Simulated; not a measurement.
# Sr2Si4H2GaCo2Fe, a composed functional: a self-consistent calculation at fixed positions

Program: an electronic-structure code (development build), plane waves with its own PAW datasets. The cell is a stack of two films. It was generated, and needn't be a real material.

## Input

Lengths are in Å, energies in eV and positions fractional. Keys for the starting density, mixing and convergence are left out.

```yaml
crystal:
  lattice:
    - [4.182262, -0.116253, -0.003711]
    - [1.990453, 3.518287, 0.052773]
    - [-0.012284, 0.208786, 13.705815]
  atoms:
    - { symbol: Sr, position: [0.867467, 0.445081, 0.099933] }
    - { symbol: Sr, position: [0.88021, 0.450931, 0.472498] }
    - { symbol: Si, position: [0.494913, 0.144864, 0.306291] }
    - { symbol: Si, position: [0.477636, 0.154843, 0.683042] }
    - { symbol: H, position: [0.520576, 0.134142, 0.076709] }
    - { symbol: H, position: [0.540633, 0.1426, 0.440282] }
    - { symbol: Si, position: [0.196219, 0.779097, 0.264445] }
    - { symbol: Si, position: [0.178878, 0.802394, 0.637214] }
    - { symbol: Ga, position: [0.879571, 0.094696, 0.899993] }
    - { symbol: Co, position: [0.527278, 0.770693, 0.836306] }
    - { symbol: Co, position: [0.20593, 0.437618, 0.972124] }
    - { symbol: Fe, position: [0.241695, 0.386832, 0.773665] }
kpoints:
  mp_grid: { grid: [5, 5, 2], shift: [0.0, 0.5, 0.0] }
magnetization:
  spin_polarized: false
scf:
  occupations: { method: fermi_dirac }
  lower_state_search: "off"
hamiltonian:
  pseudopotentials: { kind: paw }
  xc: { exchange: { rpbe: 0.19, b88: 0.81 }, correlation: pbe }
basis:
  ecutwfc: 420
```

## Result

- Free energy: -28238.7371 eV per cell, -2353.2281 eV per atom (its zero depends on the PAW datasets)
- Energy extrapolated to zero smearing: -28238.5581 eV per cell
- Valence electrons: 101
- k-points at the start of the run: 26
- Spin: not polarised

Electrons near each atom are the smooth valence density's integral over a sphere (radii in Å: Sr 1.40, Si 1.40, H 0.66, Ga 1.40, Co 1.39, Fe 1.40). The spheres may overlap, only waves up to 11 Å⁻¹ are summed, and the values aren't ionic charges.

| Atom | Electrons |
|---|---|
| Sr 1 | 8.32 |
| Sr 2 | 8.07 |
| Si 3 | 3.34 |
| Si 4 | 6.30 |
| H 5 | 0.64 |
| H 6 | 0.66 |
| Si 7 | 3.33 |
| Si 8 | 3.39 |
| Ga 9 | 12.13 |
| Co 10 | 16.62 |
| Co 11 | 16.70 |
| Fe 12 | 16.50 |

Long-wave Fourier components of the smooth valence density, as its integral over the cell times exp(-iG·r), in electrons:

| h k l | d, Å | Re | Im |
|---|---|---|---|
| 0 0 1 | 13.701 | 30.4 | 31.3 |
| 0 0 2 | 6.851 | 0.50 | 27.1 |
| 0 0 3 | 4.567 | -12.6 | -1.39 |
| 1 0 0 | 3.697 | 2.47 | -11.9 |
| 1 0 -1 | 3.584 | -9.29 | 0.96 |
| 0 1 0 | 3.571 | -19.0 | -9.72 |
| 1 0 1 | 3.555 | 14.1 | -15.7 |
| 1 1 0 | 3.521 | -15.8 | 2.68 |
| 0 1 1 | 3.482 | -6.97 | -5.54 |
| 0 1 -1 | 3.430 | -5.67 | -2.02 |
| 0 0 4 | 3.425 | 4.81 | -3.38 |
| 1 1 1 | 3.422 | -7.02 | -0.32 |
| 1 1 -1 | 3.398 | 0.24 | 11.9 |
| 1 0 -2 | 3.276 | 15.1 | 12.6 |

This state isn't known to be the ground state.
